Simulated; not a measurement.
# Li4Pt2, r2SCAN: a self-consistent calculation at fixed positions

Program: an electronic-structure code (development build), plane waves with its own PAW datasets. The cell is a known structure type with other elements put in, at an estimated volume, with no exact symmetry. It was generated, and needn't be a real material.

## Input

Lengths are in Å, energies in eV and positions fractional. Keys for the starting density, mixing and convergence are left out.

```yaml
crystal:
  lattice:
    - [4.26785791, 0.05914034, 0.05064776]
    - [-2.05069495, 3.81241163, 2.80934565]
    - [2.11472882, -3.69120091, 2.69393632]
  atoms:
    - { symbol: Li, position: [0.34623, 0.07197, 0.402018] }
    - { symbol: Li, position: [0.337692, 0.579963, 0.907795] }
    - { symbol: Li, position: [0.630606, 0.441832, 0.086197] }
    - { symbol: Li, position: [0.631133, 0.890585, 0.604416] }
    - { symbol: Pt, position: [0.031508, 0.009911, 0.975737] }
    - { symbol: Pt, position: [0.963312, 0.479618, 0.492968] }
kpoints:
  mp_grid: { grid: [5, 4, 4], shift: [0.0, 0.5, 0.5] }
magnetization:
  spin_polarized: false
scf:
  occupations: { method: fermi_dirac }
  lower_state_search: "off"
hamiltonian:
  pseudopotentials: { kind: paw }
  xc: r2scan
basis:
  ecutwfc: 500
```

## Result

- Free energy: -25897.0265 eV per cell, -4316.1711 eV per atom (its zero depends on the PAW datasets)
- Energy extrapolated to zero smearing: -25897.0050 eV per cell
- Valence electrons: 48
- k-points at the start of the run: 40
- Spin: not polarised

Electrons near each atom are the smooth valence density's integral over a sphere (radii in Å: Li 1.40, Pt 1.40). The spheres may overlap, only waves up to 11 Å⁻¹ are summed, and the values aren't ionic charges.

| Atom | Electrons |
|---|---|
| Li 1 | 2.77 |
| Li 2 | 2.81 |
| Li 3 | 2.79 |
| Li 4 | 2.83 |
| Pt 5 | 16.95 |
| Pt 6 | 16.94 |

Long-wave Fourier components of the smooth valence density, as its integral over the cell times exp(-iG·r), in electrons:

| h k l | d, Å | Re | Im |
|---|---|---|---|
| 0 1 0 | 4.541 | -0.22 | -2.00 |
| 0 0 1 | 4.356 | 0.03 | 1.71 |
| 0 1 -1 | 3.778 | 22.0 | -1.72 |
| 1 0 0 | 3.758 | 20.3 | -0.04 |
| 1 -1 1 | 3.673 | 22.0 | 1.97 |
| 1 0 1 | 3.408 | 0.25 | -3.92 |
| 1 -1 0 | 3.334 | 0.37 | -2.76 |
| 0 1 1 | 2.749 | 12.7 | 2.45 |
| 1 1 0 | 2.593 | 0.10 | -6.17 |
| 1 -2 1 | 2.507 | -0.69 | 1.67 |
| 1 0 -1 | 2.493 | -0.28 | -4.63 |
| 1 -1 2 | 2.472 | 0.53 | -1.02 |
| 0 2 -1 | 2.328 | 0.96 | -3.79 |
| 0 2 0 | 2.270 | 18.6 | 1.04 |

This state isn't known to be the ground state.
